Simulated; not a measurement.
# Ga4Cl4Te4, a composed functional: a self-consistent calculation at fixed positions

Program: an electronic-structure code (development build), plane waves with its own PAW datasets. The cell is strained, with displaced atoms. It was generated, and needn't be a real material.

## Input

Lengths are in Å, energies in eV and positions fractional. Keys for the starting density, mixing and convergence are left out.

```yaml
crystal:
  lattice:
    - [6.117099, 0.053547, 0.040192]
    - [0.132366, 14.518192, 0.068732]
    - [0.028035, 0.019395, 4.140901]
  atoms:
    - { symbol: Ga, position: [0.018156, 0.315693, 0.995096] }
    - { symbol: Ga, position: [0.974237, 0.68629, 0.003828] }
    - { symbol: Ga, position: [0.531989, 0.18841, 0.492662] }
    - { symbol: Ga, position: [0.483761, 0.813123, 0.508777] }
    - { symbol: Cl, position: [0.254838, 0.425281, 0.986791] }
    - { symbol: Cl, position: [0.742755, 0.578057, 0.996829] }
    - { symbol: Cl, position: [0.767233, 0.074528, 0.495012] }
    - { symbol: Cl, position: [0.241167, 0.924455, 0.50334] }
    - { symbol: Te, position: [0.252519, 0.157695, 0.008457] }
    - { symbol: Te, position: [0.74922, 0.841961, 0.004417] }
    - { symbol: Te, position: [0.751665, 0.342258, 0.525089] }
    - { symbol: Te, position: [0.258484, 0.656436, 0.495022] }
kpoints:
  mp_grid: { grid: [3, 2, 4], shift: [0.0, 0.0, 0.0] }
magnetization:
  spin_polarized: false
scf:
  occupations: { method: fermi_dirac }
  lower_state_search: "off"
hamiltonian:
  pseudopotentials: { kind: paw }
  xc: { exchange: { pbe: 0.14, rpbe: 0.86 }, correlation: lda }
basis:
  ecutwfc: 420
```

## Result

- Free energy: -47890.6644 eV per cell, -3990.8887 eV per atom (its zero depends on the PAW datasets)
- Energy extrapolated to zero smearing: -47890.6644 eV per cell
- Valence electrons: 144
- k-points at the start of the run: 14
- Spin: not polarised

Electrons near each atom are the smooth valence density's integral over a sphere (radii in Å: Ga 1.40, Cl 1.28, Te 1.40). The spheres may overlap, only waves up to 11 Å⁻¹ are summed, and the values aren't ionic charges.

| Atom | Electrons |
|---|---|
| Ga 1 | 12.13 |
| Ga 2 | 12.13 |
| Ga 3 | 12.09 |
| Ga 4 | 12.11 |
| Cl 5 | 6.28 |
| Cl 6 | 6.30 |
| Cl 7 | 6.28 |
| Cl 8 | 6.28 |
| Te 9 | 14.14 |
| Te 10 | 14.20 |
| Te 11 | 14.20 |
| Te 12 | 14.15 |

Long-wave Fourier components of the smooth valence density, as its integral over the cell times exp(-iG·r), in electrons:

| h k l | d, Å | Re | Im |
|---|---|---|---|
| 0 1 0 | 14.516 | -0.41 | 0.14 |
| 0 2 0 | 7.258 | -41.4 | 0.13 |
| 1 0 0 | 6.116 | -0.28 | 1.62 |
| 1 1 0 | 5.672 | -15.9 | -0.56 |
| 1 -1 0 | 5.601 | -16.1 | 1.22 |
| 0 3 0 | 4.839 | 0.57 | 0.19 |
| 1 2 0 | 4.718 | -23.1 | -0.85 |
| 1 -2 0 | 4.636 | 24.9 | -2.19 |
| 0 0 1 | 4.141 | 0.13 | 1.15 |
| 0 1 1 | 3.991 | -6.44 | -1.65 |
| 0 1 -1 | 3.972 | -8.73 | 1.90 |
| 1 3 0 | 3.828 | 37.1 | -0.99 |
| 1 -3 0 | 3.762 | 36.7 | 0.89 |
| 0 4 0 | 3.629 | -36.4 | -0.19 |

This state isn't known to be the ground state.
